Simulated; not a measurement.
# Zn2LaCuS4, a composed functional: a self-consistent calculation at fixed positions

Program: an electronic-structure code (development build), plane waves with its own PAW datasets. The cell is a known structure type with other elements put in, at an estimated volume. It was generated, and needn't be a real material.

## Input

Lengths are in Å, energies in eV and positions fractional. Keys for the starting density, mixing and convergence are left out.

```yaml
crystal:
  lattice:
    - [0.0, 5.50543, 0.0]
    - [5.50543, 0.0, 0.0]
    - [2.752715, 2.752715, -5.434643]
  atoms:
    - { symbol: Zn, position: [0.75, 0.25, 0.5] }
    - { symbol: Zn, position: [0.25, 0.75, 0.5] }
    - { symbol: La, position: [0.0, 0.0, 0.0] }
    - { symbol: Cu, position: [0.5, 0.5, 0.0] }
    - { symbol: S, position: [0.62745, 0.62745, 0.25288] }
    - { symbol: S, position: [0.37255, 0.88033, 0.74712] }
    - { symbol: S, position: [0.11967, 0.11967, 0.25288] }
    - { symbol: S, position: [0.88033, 0.37255, 0.74712] }
kpoints:
  mp_grid: { grid: [2, 2, 2], shift: [0, 0, 0] }
magnetization:
  spin_polarized: false
scf:
  occupations: { method: fermi_dirac }
hamiltonian:
  pseudopotentials: { kind: paw }
  xc:
    exchange: pbe
    correlation: pbe
    exx: { coeff: 0.299, omega: 0.289 }
basis:
  ecutwfc: 420
```

## Result

The hybrid ran on the mesh above. Its free energy and density were then corrected to a 4×4×4 mesh, by adding the change that a PBE run showed between the two meshes.

- Free energy: -23133.1370 eV per cell, -2891.6421 eV per atom (its zero depends on the PAW datasets)
- Valence electrons: 78
- k-points at the start of the run: 4
- Spin: not polarised

Electrons near each atom are the smooth valence density's integral over a sphere (radii in Å: Zn 1.40, La 1.40, Cu 1.40, S 1.32). The spheres may overlap, only waves up to 11 Å⁻¹ are summed, and the values aren't ionic charges.

| Atom | Electrons |
|---|---|
| Zn 1 | 11.34 |
| Zn 2 | 11.34 |
| La 3 | 8.92 |
| Cu 4 | 18.52 |
| S 5 | 5.65 |
| S 6 | 5.65 |
| S 7 | 5.65 |
| S 8 | 5.65 |

Long-wave Fourier components of the smooth valence density, as its integral over the cell times exp(-iG·r), in electrons:

| h k l | d, Å | Re | Im |
|---|---|---|---|
| 0 0 1 | 5.435 | 3.80 | 0.00 |
| 0 1 0 | 4.911 | -9.47 | 0.00 |
| 0 1 1 | 4.911 | -9.47 | 0.00 |
| 1 0 0 | 4.911 | -9.47 | 0.00 |
| 1 0 1 | 4.911 | -9.47 | 0.00 |
| 1 1 1 | 3.893 | 3.18 | 0.00 |
| 1 -1 0 | 3.893 | 3.18 | 0.00 |
| 1 1 0 | 3.165 | 36.7 | -11.8 |
| 1 1 2 | 3.165 | 36.7 | 11.8 |
| 1 -1 1 | 3.165 | 36.7 | -11.8 |
| 1 -1 -1 | 3.165 | 36.7 | 11.8 |
| 0 1 2 | 3.026 | -10.8 | 0.00 |
| 0 1 -1 | 3.026 | -10.8 | 0.00 |
| 1 0 2 | 3.026 | -10.8 | 0.00 |

This state isn't known to be the ground state.
